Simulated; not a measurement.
# SeC, PBE: a self-consistent calculation at fixed positions

Program: an electronic-structure code (development build), plane waves with its own PAW datasets. The cell is a known structure type with other elements put in, then strained and with its atoms displaced. It was generated, and needn't be a real material.

## Input

Lengths are in Å, energies in eV and positions fractional. Keys for the starting density, mixing and convergence are left out.

```yaml
crystal:
  lattice:
    - [-0.013978, 2.505542, 2.486458]
    - [2.491892, -0.005238, 2.477718]
    - [2.492026, 2.496936, -0.005371]
  atoms:
    - { symbol: Se, position: [0.488454, 0.485952, 0.510327] }
    - { symbol: C, position: [0.964462, 0.060412, 0.044474] }
kpoints:
  mp_grid: { grid: [6, 6, 6], shift: [0.5, 0.5, 0.5] }
magnetization:
  spin_polarized: false
scf:
  occupations: { method: fermi_dirac }
  lower_state_search: "off"
hamiltonian:
  pseudopotentials: { kind: paw }
  xc: pbe
basis:
  ecutwfc: 420
```

## Result

- Free energy: -5716.1430 eV per cell, -2858.0715 eV per atom (its zero depends on the PAW datasets)
- Energy extrapolated to zero smearing: -5716.1394 eV per cell
- Valence electrons: 20
- k-points at the start of the run: 108
- Spin: not polarised

Electrons near each atom are the smooth valence density's integral over a sphere (radii in Å: Se 1.40, C 1.06). The spheres may overlap, only waves up to 11 Å⁻¹ are summed, and the values aren't ionic charges.

| Atom | Electrons |
|---|---|
| Se 1 | 14.79 |
| C 2 | 3.24 |

Long-wave Fourier components of the smooth valence density, as its integral over the cell times exp(-iG·r), in electrons:

| h k l | d, Å | Re | Im |
|---|---|---|---|
| 1 0 0 | 2.894 | -8.41 | -0.30 |
| 0 0 1 | 2.881 | -8.43 | 0.10 |
| 0 1 0 | 2.880 | -8.47 | -1.67 |
| 1 1 1 | 2.873 | -8.49 | -1.86 |
| 1 0 1 | 2.504 | 11.2 | -0.02 |
| 0 1 1 | 2.499 | 10.9 | -0.83 |
| 1 1 0 | 2.485 | 11.0 | 1.25 |
| 1 -1 0 | 1.774 | 7.50 | 0.30 |
| 1 0 -1 | 1.767 | 7.45 | 1.29 |
| 2 1 1 | 1.765 | 7.45 | 1.00 |
| 1 1 2 | 1.764 | 7.38 | -0.25 |
| 0 1 -1 | 1.762 | 7.47 | 0.97 |
| 1 2 1 | 1.757 | 7.19 | 0.75 |
| 2 0 1 | 1.512 | -5.29 | -0.37 |

This state isn't known to be the ground state.
